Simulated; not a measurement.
# ErInAg2, r2SCAN: a self-consistent calculation at fixed positions

Program: an electronic-structure code (development build), plane waves with its own PAW datasets. The cell is a known structure type with other elements put in, then strained and with its atoms displaced. It was generated, and needn't be a real material.

## Input

Lengths are in Å, energies in eV and positions fractional. Keys for the starting density, mixing and convergence are left out.

```yaml
crystal:
  lattice:
    - [-0.006301, 3.483097, 3.510245]
    - [3.495994, -0.014977, 3.518921]
    - [3.488127, 3.483906, -0.00711]
  atoms:
    - { symbol: Er, position: [0.011927, 0.980291, 0.985223] }
    - { symbol: In, position: [0.55563, 0.484244, 0.473534] }
    - { symbol: Ag, position: [0.26502, 0.257644, 0.194574] }
    - { symbol: Ag, position: [0.71366, 0.742518, 0.753215] }
kpoints:
  mp_grid: { grid: [5, 5, 5], shift: [0.5, 0.5, 0.0] }
magnetization:
  spin_polarized: false
scf:
  occupations: { method: fermi_dirac }
  lower_state_search: standard
hamiltonian:
  pseudopotentials: { kind: paw }
  xc: r2scan
basis:
  ecutwfc: 500
```

## Result

- Free energy: -32917.6975 eV per cell, -8229.4244 eV per atom (its zero depends on the PAW datasets)
- Energy extrapolated to zero smearing: -32917.4830 eV per cell
- Valence electrons: 73
- k-points at the start of the run: 63
- Spin: not polarised

Electrons near each atom are the smooth valence density's integral over a sphere (radii in Å: Er 1.40, In 1.40, Ag 1.40). The spheres may overlap, only waves up to 11 Å⁻¹ are summed, and the values aren't ionic charges.

| Atom | Electrons |
|---|---|
| Er 1 | 19.98 |
| In 2 | 11.49 |
| Ag 3 | 18.13 |
| Ag 4 | 18.14 |

Long-wave Fourier components of the smooth valence density, as its integral over the cell times exp(-iG·r), in electrons:

| h k l | d, Å | Re | Im |
|---|---|---|---|
| 0 1 0 | 4.055 | 6.09 | 1.18 |
| 0 0 1 | 4.043 | 13.1 | 0.91 |
| 1 0 0 | 4.042 | 3.30 | 1.62 |
| 1 1 1 | 4.032 | 8.18 | 3.36 |
| 1 1 0 | 3.518 | -3.12 | -3.18 |
| 0 1 1 | 3.495 | -3.54 | 1.16 |
| 1 0 1 | 3.491 | -2.89 | -7.68 |
| 0 1 -1 | 2.484 | 39.5 | -3.46 |
| 1 2 1 | 2.480 | 39.3 | 8.30 |
| 1 0 -1 | 2.479 | 38.0 | -7.12 |
| 1 -1 0 | 2.475 | 39.2 | -3.73 |
| 2 1 1 | 2.473 | 38.3 | 4.42 |
| 1 1 2 | 2.465 | 37.8 | 11.5 |
| 1 2 0 | 2.122 | 10.3 | 2.97 |

This state isn't known to be the ground state.
